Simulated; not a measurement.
# Al2TmAg3LaSn3, a composed functional: a self-consistent calculation at fixed positions

Program: an electronic-structure code (development build), plane waves with its own PAW datasets. The cell is a stack of two films. It was generated, and needn't be a real material.

## Input

Lengths are in Å, energies in eV and positions fractional. Keys for the starting density, mixing and convergence are left out.

```yaml
crystal:
  lattice:
    - [4.668905, 0.035348, 0.044131]
    - [-0.039275, -5.063138, -0.120206]
    - [0.09845, 0.24135, 10.174149]
  atoms:
    - { symbol: Al, position: [0.642722, 0.317843, 0.35111] }
    - { symbol: Al, position: [0.624448, 0.280357, 0.048773] }
    - { symbol: Tm, position: [0.622212, 0.809713, 0.206178] }
    - { symbol: Ag, position: [0.132435, 0.03455, 0.435972] }
    - { symbol: Ag, position: [0.121618, 0.319053, 0.198124] }
    - { symbol: Ag, position: [0.110755, 0.554793, 0.43262] }
    - { symbol: La, position: [0.31416, 0.366166, 0.836089] }
    - { symbol: Sn, position: [0.783664, 0.391156, 0.607718] }
    - { symbol: Sn, position: [0.27568, 0.914333, 0.621731] }
    - { symbol: Sn, position: [0.765491, 0.892589, 0.843797] }
kpoints:
  mp_grid: { grid: [4, 4, 2], shift: [0.0, 0.0, 0.5] }
magnetization:
  spin_polarized: false
scf:
  occupations: { method: fermi_dirac }
  lower_state_search: "off"
hamiltonian:
  pseudopotentials: { kind: paw }
  xc: { exchange: rpw86, correlation: lyp }
basis:
  ecutwfc: 420
```

## Result

- Free energy: -61475.1217 eV per cell, -6147.5122 eV per atom (its zero depends on the PAW datasets)
- Energy extrapolated to zero smearing: -61474.8650 eV per cell
- Valence electrons: 139
- k-points at the start of the run: 16
- Spin: not polarised

Electrons near each atom are the smooth valence density's integral over a sphere (radii in Å: Al 1.40, Tm 1.40, Ag 1.40, La 1.40, Sn 1.40). The spheres may overlap, only waves up to 11 Å⁻¹ are summed, and the values aren't ionic charges.

| Atom | Electrons |
|---|---|
| Al 1 | 2.20 |
| Al 2 | 2.17 |
| Tm 3 | 20.89 |
| Ag 4 | 18.68 |
| Ag 5 | 18.15 |
| Ag 6 | 18.51 |
| La 7 | 8.34 |
| Sn 8 | 12.44 |
| Sn 9 | 12.74 |
| Sn 10 | 12.30 |

Long-wave Fourier components of the smooth valence density, as its integral over the cell times exp(-iG·r), in electrons:

| h k l | d, Å | Re | Im |
|---|---|---|---|
| 0 0 1 | 10.164 | -28.0 | -19.1 |
| 0 0 2 | 5.082 | -11.6 | -0.83 |
| 0 1 0 | 5.059 | 4.66 | 2.30 |
| 1 0 0 | 4.668 | 17.2 | -12.8 |
| 0 1 -1 | 4.616 | -0.52 | -4.28 |
| 0 1 1 | 4.446 | 3.34 | 4.86 |
| 1 0 1 | 4.272 | -29.8 | 15.4 |
| 1 0 -1 | 4.212 | -14.0 | 28.5 |
| 0 1 -2 | 3.673 | 1.23 | -7.27 |
| 0 1 2 | 3.503 | -5.94 | -1.52 |
| 1 0 2 | 3.470 | 25.9 | -1.40 |
| 1 -1 0 | 3.456 | 6.52 | 19.3 |
| 1 0 -2 | 3.406 | 7.17 | -28.2 |
| 1 1 0 | 3.406 | -26.3 | -15.9 |

This state isn't known to be the ground state.
